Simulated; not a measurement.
# Ba3O8P2, PBE: a self-consistent calculation at fixed positions

Program: an electronic-structure code (development build), plane waves with its own PAW datasets. The cell is strained, with displaced atoms. It was generated, and needn't be a real material.

## Input

Lengths are in Å, energies in eV and positions fractional. Keys for the starting density, mixing and convergence are left out.

```yaml
crystal:
  lattice:
    - [2.080943, -5.34298, -0.000859]
    - [2.081279, -2.266462, -4.835172]
    - [5.809853, 5.342386, -6.6e-05]
  atoms:
    - { symbol: Ba, position: [0.413979, 0.810972, 0.629609] }
    - { symbol: Ba, position: [0.598888, 0.209341, 0.375728] }
    - { symbol: O, position: [0.676403, 0.655202, 0.011298] }
    - { symbol: O, position: [0.319343, 0.330922, 0.990751] }
    - { symbol: Ba, position: [0.005862, 0.986458, 0.005385] }
    - { symbol: O, position: [0.025001, 0.274503, 0.312509] }
    - { symbol: O, position: [0.027007, 0.692464, 0.313183] }
    - { symbol: O, position: [0.58145, 0.722859, 0.31954] }
    - { symbol: O, position: [0.982689, 0.742531, 0.693742] }
    - { symbol: O, position: [0.436151, 0.277281, 0.695644] }
    - { symbol: O, position: [0.979321, 0.27492, 0.690181] }
    - { symbol: P, position: [0.842417, 0.56268, 0.23991] }
    - { symbol: P, position: [0.164569, 0.406335, 0.754638] }
kpoints:
  mp_grid: { grid: [4, 4, 3], shift: [0.0, 0.5, 0.0] }
magnetization:
  spin_polarized: false
scf:
  occupations: { method: fermi_dirac }
  lower_state_search: "off"
hamiltonian:
  pseudopotentials: { kind: paw }
  xc: pbe
basis:
  ecutwfc: 420
```

## Result

- Free energy: -23915.3672 eV per cell, -1839.6436 eV per atom (its zero depends on the PAW datasets)
- Energy extrapolated to zero smearing: -23915.3672 eV per cell
- Valence electrons: 88
- k-points at the start of the run: 24
- Spin: not polarised

Electrons near each atom are the smooth valence density's integral over a sphere (radii in Å: Ba 1.40, O 0.95, P 1.39). The spheres may overlap, only waves up to 11 Å⁻¹ are summed, and the values aren't ionic charges.

| Atom | Electrons |
|---|---|
| Ba 1 | 7.35 |
| Ba 2 | 7.35 |
| O 3 | 5.75 |
| O 4 | 5.70 |
| Ba 5 | 7.31 |
| O 6 | 6.04 |
| O 7 | 5.89 |
| O 8 | 5.76 |
| O 9 | 5.78 |
| O 10 | 5.81 |
| O 11 | 5.88 |
| P 12 | 9.58 |
| P 13 | 8.44 |

Long-wave Fourier components of the smooth valence density, as the integral over the cell of the density times exp(-iG·r), in electrons:

| h k l | d, Å | Re | Im |
|---|---|---|---|
| 0 0 1 | 7.164 | -4.10 | 0.15 |
| 1 1 0 | 4.838 | -8.63 | -0.45 |
| 1 0 -1 | 4.838 | -7.75 | 0.03 |
| 0 1 0 | 4.835 | -6.81 | -0.61 |
| 1 1 -1 | 4.508 | 4.98 | -0.43 |
| 1 0 0 | 4.506 | 6.00 | 0.12 |
| 0 1 1 | 4.505 | 4.38 | 2.39 |
| 1 0 -2 | 3.647 | -5.02 | 0.36 |
| 1 1 1 | 3.646 | -5.34 | 1.30 |
| 0 1 -1 | 3.645 | -6.01 | -1.83 |
| 0 0 2 | 3.582 | -11.4 | 0.60 |
| 1 1 -2 | 3.250 | 8.74 | 0.51 |
| 0 1 2 | 3.249 | 7.63 | -0.96 |
| 1 0 1 | 3.249 | 8.70 | -1.21 |

This state isn't known to be the ground state.
